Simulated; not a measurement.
# Fe2Li2Se2, r2SCAN: a self-consistent calculation at fixed positions

Program: an electronic-structure code (development build), plane waves with its own PAW datasets. The cell is a known structure type with other elements put in, then strained and with its atoms displaced. It was generated, and needn't be a real material.

## Input

Lengths are in Å, energies in eV and positions fractional. Keys for the starting density, mixing and convergence are left out.

```yaml
crystal:
  lattice:
    - [3.872896, 0.016396, 0.073085]
    - [0.016396, 3.877354, 0.053876]
    - [0.119261, 0.087916, 6.426986]
  atoms:
    - { symbol: Fe, position: [0.933746, 0.016939, 0.989108] }
    - { symbol: Fe, position: [0.542652, 0.571701, 0.988455] }
    - { symbol: Li, position: [0.549023, 0.976605, 0.779022] }
    - { symbol: Li, position: [0.992689, 0.494957, 0.171367] }
    - { symbol: Se, position: [0.48363, 0.947045, 0.268099] }
    - { symbol: Se, position: [0.97801, 0.535063, 0.727654] }
kpoints:
  mp_grid: { grid: [5, 5, 3], shift: [0.0, 0.0, 0.0] }
magnetization:
  spin_polarized: false
scf:
  occupations: { method: tetrahedron }
  lower_state_search: "off"
hamiltonian:
  pseudopotentials: { kind: paw }
  xc: r2scan
basis:
  ecutwfc: 500
```

## Result

- Free energy: -20336.6062 eV per cell, -3389.4344 eV per atom (its zero depends on the PAW datasets)
- Valence electrons: 70
- k-points at the start of the run: 38
- Spin: not polarised

Electrons near each atom are the smooth valence density's integral over a sphere (radii in Å: Fe 1.40, Li 1.40, Se 1.40). The spheres may overlap, only waves up to 11 Å⁻¹ are summed, and the values aren't ionic charges.

| Atom | Electrons |
|---|---|
| Fe 1 | 15.92 |
| Fe 2 | 16.03 |
| Li 3 | 3.66 |
| Li 4 | 3.41 |
| Se 5 | 15.06 |
| Se 6 | 15.13 |

Long-wave Fourier components of the smooth valence density, as its integral over the cell times exp(-iG·r), in electrons:

| h k l | d, Å | Re | Im |
|---|---|---|---|
| 0 0 1 | 6.422 | 27.5 | 2.28 |
| 0 1 0 | 3.876 | 0.81 | 11.4 |
| 1 0 0 | 3.871 | -0.61 | 9.95 |
| 1 0 1 | 3.371 | -4.22 | 27.6 |
| 0 1 1 | 3.359 | 1.50 | -15.2 |
| 0 1 -1 | 3.279 | 0.34 | 21.5 |
| 1 0 -1 | 3.262 | 3.50 | -10.7 |
| 0 0 2 | 3.211 | -1.16 | 1.86 |
| 1 1 0 | 2.750 | -4.44 | -7.22 |
| 1 -1 0 | 2.728 | -2.71 | 6.90 |
| 1 1 1 | 2.571 | 13.9 | -3.13 |
| 1 0 2 | 2.518 | -0.26 | -1.00 |
| 1 -1 1 | 2.518 | 24.3 | 9.04 |
| 0 1 2 | 2.507 | -0.27 | 4.92 |

This state isn't known to be the ground state.
